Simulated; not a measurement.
# Ge3Y3Ag3, HSE06: a self-consistent calculation at fixed positions

Program: an electronic-structure code (development build), plane waves with its own PAW datasets. The cell is a known structure type with other elements put in, at an estimated volume. It was generated, and needn't be a real material.

## Input

Lengths are in Å, energies in eV and positions fractional. Keys for the starting density, mixing and convergence are left out.

```yaml
crystal:
  lattice:
    - [7.257499, 0.0, 0.0]
    - [-3.62875, 6.285181, 0.0]
    - [0.0, 0.0, 4.259062]
  atoms:
    - { symbol: Ge, position: [0.0, 0.0, 0.0] }
    - { symbol: "Y", position: [0.58159, 0.0, 0.0] }
    - { symbol: "Y", position: [0.41841, 0.41841, 0.0] }
    - { symbol: "Y", position: [0.0, 0.58159, 0.0] }
    - { symbol: Ge, position: [0.3333, 0.6667, 0.5] }
    - { symbol: Ge, position: [0.6667, 0.3333, 0.5] }
    - { symbol: Ag, position: [0.25011, 0.0, 0.5] }
    - { symbol: Ag, position: [0.74989, 0.74989, 0.5] }
    - { symbol: Ag, position: [0.0, 0.25011, 0.5] }
kpoints:
  mp_grid: { grid: [2, 2, 3], shift: [0, 0, 0] }
magnetization:
  spin_polarized: false
scf:
  occupations: { method: fermi_dirac, width: 0.0754 }
hamiltonian:
  pseudopotentials: { kind: paw }
  xc: hse06
basis:
  ecutwfc: 420
```

## Result

The hybrid ran on the mesh above. Its free energy and density were then corrected to a 3×3×4 mesh, by adding the change that a PBE run showed between the two meshes.

- Free energy: -47228.7812 eV per cell, -5247.6424 eV per atom (its zero depends on the PAW datasets)
- Valence electrons: 132
- k-points at the start of the run: 6
- Spin: not polarised

Electrons near each atom are the smooth valence density's integral over a sphere (radii in Å: Ge 1.40, Y 1.40, Ag 1.40). The spheres may overlap, only waves up to 11 Å⁻¹ are summed, and the values aren't ionic charges.

| Atom | Electrons |
|---|---|
| Ge 1 | 12.96 |
| Y 2 | 8.77 |
| Y 3 | 8.77 |
| Y 4 | 8.77 |
| Ge 5 | 13.10 |
| Ge 6 | 13.10 |
| Ag 7 | 18.08 |
| Ag 8 | 18.08 |
| Ag 9 | 18.08 |

Long-wave Fourier components of the smooth valence density, as its integral over the cell times exp(-iG·r), in electrons:

| h k l | d, Å | Re | Im |
|---|---|---|---|
| 0 1 0 | 6.285 | 10.5 | 0.00 |
| 1 0 0 | 6.285 | 10.5 | 0.00 |
| 1 -1 0 | 6.285 | 10.5 | 0.00 |
| 0 0 1 | 4.259 | -36.0 | 0.00 |
| 1 1 0 | 3.629 | 10.3 | -17.0 |
| 1 -2 0 | 3.629 | 10.3 | -17.0 |
| 2 -1 0 | 3.629 | 10.3 | 17.0 |
| 0 1 1 | 3.526 | 2.61 | 0.00 |
| 0 1 -1 | 3.526 | 2.61 | 0.00 |
| 1 0 1 | 3.526 | 2.61 | 0.00 |
| 1 0 -1 | 3.526 | 2.61 | 0.00 |
| 1 -1 1 | 3.526 | 2.62 | 0.00 |
| 1 -1 -1 | 3.526 | 2.62 | 0.00 |
| 0 2 0 | 3.143 | -2.09 | 0.00 |

This state isn't known to be the ground state.
